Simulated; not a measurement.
# VO3La, PBE +U with spin-orbit coupling: a self-consistent calculation at fixed positions

Program: an electronic-structure code (development build), plane waves with its own PAW datasets. The cell is a known structure type with other elements put in, at an estimated volume, with no exact symmetry. It was generated, and needn't be a real material.

## Input

Lengths are in Å, energies in eV and positions fractional. Keys for the starting density, mixing and convergence are left out.

```yaml
crystal:
  lattice:
    - [3.98524611, 0.0, 0.0]
    - [0.0, 3.98524611, 0.0]
    - [0.0, 0.0, 3.98524611]
  atoms:
    - { symbol: V, position: [0.996319377, 0.995694944, 0.999317281] }
    - { symbol: O, position: [0.497151389, 0.005437746, 0.00039346] }
    - { symbol: O, position: [0.001567291, 0.49316266, 0.995237405] }
    - { symbol: O, position: [0.987230148, 0.006554118, 0.504734964] }
    - { symbol: La, position: [0.501525289, 0.502416919, 0.490342215] }
kpoints:
  mp_grid: { grid: [5, 5, 5], shift: [0.5, 0.5, 0.5] }
magnetization:
  noncollinear: true
  spin_orbit: true
scf:
  occupations: { method: fermi_dirac }
hamiltonian:
  pseudopotentials: { kind: paw_fr }
  xc: pbe
  hubbard:
    projectors: all-electron-ortho-atomic
    sites: [{ species: V, l: d, u_eff: 4.71 }]
basis:
  ecutwfc: 420
```

## Result

- Free energy: -10872.7699 eV per cell, -2174.5540 eV per atom (its zero depends on the PAW datasets)
- Energy extrapolated to zero smearing: -10872.7691 eV per cell
- Valence electrons: 42
- k-points at the start of the run: 63
- Spin: spinor wavefunctions, with every site's spin moment under 0.01 μB

Electrons near each atom are the smooth valence density's integral over a sphere (radii in Å: V 1.40, O 0.95, La 1.40). The spheres may overlap, only waves up to 11 Å⁻¹ are summed, and the values aren't ionic charges.

| Atom | Electrons |
|---|---|
| V 1 | 12.94 |
| O 2 | 5.72 |
| O 3 | 5.72 |
| O 4 | 5.72 |
| La 5 | 8.05 |

Eigenvalues of the Hubbard occupation matrices (spin and orbital together):

- V 1 3d: 0.10 0.10 0.10 0.10 0.23 0.23 0.23 0.23 0.97 0.97

Long-wave Fourier components of the smooth valence density, as the integral over the cell of the density times exp(-iG·r), in electrons:

| h k l | d, Å | Re | Im |
|---|---|---|---|
| 0 0 1 | 3.985 | 9.06 | -0.02 |
| 0 1 0 | 3.985 | 9.05 | -0.26 |
| 1 0 0 | 3.985 | 9.04 | 0.56 |
| 0 1 1 | 2.818 | 7.11 | 0.24 |
| 0 1 -1 | 2.818 | 7.08 | -0.24 |
| 1 0 1 | 2.818 | 7.10 | 0.20 |
| 1 0 -1 | 2.818 | 7.11 | -0.85 |
| 1 1 0 | 2.818 | 7.08 | 0.41 |
| 1 -1 0 | 2.818 | 7.08 | 0.52 |
| 1 1 1 | 2.301 | -6.50 | 0.09 |
| 1 1 -1 | 2.301 | -6.50 | 0.29 |
| 1 -1 1 | 2.301 | -6.48 | -0.58 |
| 1 -1 -1 | 2.301 | -6.44 | -0.38 |
| 0 0 2 | 1.993 | 16.1 | 0.20 |

A later search on this cell and these settings reached a state 219 meV per atom lower, so the state above isn't the ground state.
